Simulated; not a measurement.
# S4Tl3Ta, PBE: a self-consistent calculation at fixed positions

Program: an electronic-structure code (development build), plane waves with its own PAW datasets. The cell is strained, with displaced atoms. It was generated, and needn't be a real material.

## Input

Lengths are in Å, energies in eV and positions fractional. Keys for the starting density, mixing and convergence are left out.

```yaml
crystal:
  lattice:
    - [-3.861631, 3.95161, 3.6133]
    - [3.893213, -3.986972, 3.680244]
    - [3.785225, 3.910566, -3.648662]
  atoms:
    - { symbol: S, position: [0.343847, 0.34368, 0.322508] }
    - { symbol: S, position: [0.602328, 0.990662, 0.963513] }
    - { symbol: S, position: [0.995914, 0.00117, 0.62992] }
    - { symbol: S, position: [0.988249, 0.634347, 0.999491] }
    - { symbol: Tl, position: [0.001529, 0.492799, 0.484562] }
    - { symbol: Tl, position: [0.498413, 0.000598, 0.482096] }
    - { symbol: Tl, position: [0.48979, 0.458917, 0.983605] }
    - { symbol: Ta, position: [0.993554, 0.006749, 0.975245] }
kpoints:
  mp_grid: { grid: [4, 4, 4], shift: [0.0, 0.0, 0.5] }
magnetization:
  spin_polarized: false
scf:
  occupations: { method: fermi_dirac }
  lower_state_search: "off"
hamiltonian:
  pseudopotentials: { kind: paw }
  xc: pbe
basis:
  ecutwfc: 420
```

## Result

- Free energy: -47877.4085 eV per cell, -5984.6761 eV per atom (its zero depends on the PAW datasets)
- Energy extrapolated to zero smearing: -47877.4084 eV per cell
- Valence electrons: 76
- k-points at the start of the run: 32
- Spin: not polarised

Electrons near each atom are the smooth valence density's integral over a sphere (radii in Å: S 1.32, Tl 1.40, Ta 1.40). The spheres may overlap, only waves up to 11 Å⁻¹ are summed, and the values aren't ionic charges.

| Atom | Electrons |
|---|---|
| S 1 | 5.38 |
| S 2 | 5.20 |
| S 3 | 5.38 |
| S 4 | 5.21 |
| Tl 5 | 11.15 |
| Tl 6 | 11.16 |
| Tl 7 | 11.22 |
| Ta 8 | 11.22 |

Long-wave Fourier components of the smooth valence density, as the integral over the cell of the density times exp(-iG·r), in electrons:

| h k l | d, Å | Re | Im |
|---|---|---|---|
| 1 -1 0 | 5.547 | 2.51 | -1.31 |
| 0 0 1 | 5.439 | 3.85 | 0.77 |
| 0 1 -1 | 5.371 | 2.65 | -4.17 |
| 1 0 0 | 5.322 | 2.75 | -1.05 |
| 0 1 0 | 5.310 | 3.72 | -3.67 |
| 1 0 -1 | 5.266 | 2.86 | -0.90 |
| 1 -1 1 | 3.930 | 24.2 | 0.65 |
| 1 -1 -1 | 3.839 | 25.0 | -4.66 |
| 1 1 -1 | 3.647 | 22.8 | -1.10 |
| 1 -2 1 | 3.190 | -2.69 | 12.3 |
| 2 -1 0 | 3.160 | -0.09 | -5.15 |
| 1 -2 0 | 3.152 | -1.19 | 10.5 |
| 0 1 -2 | 3.139 | -1.38 | 3.36 |
| 1 0 1 | 3.129 | -3.80 | 6.20 |

This state isn't known to be the ground state.
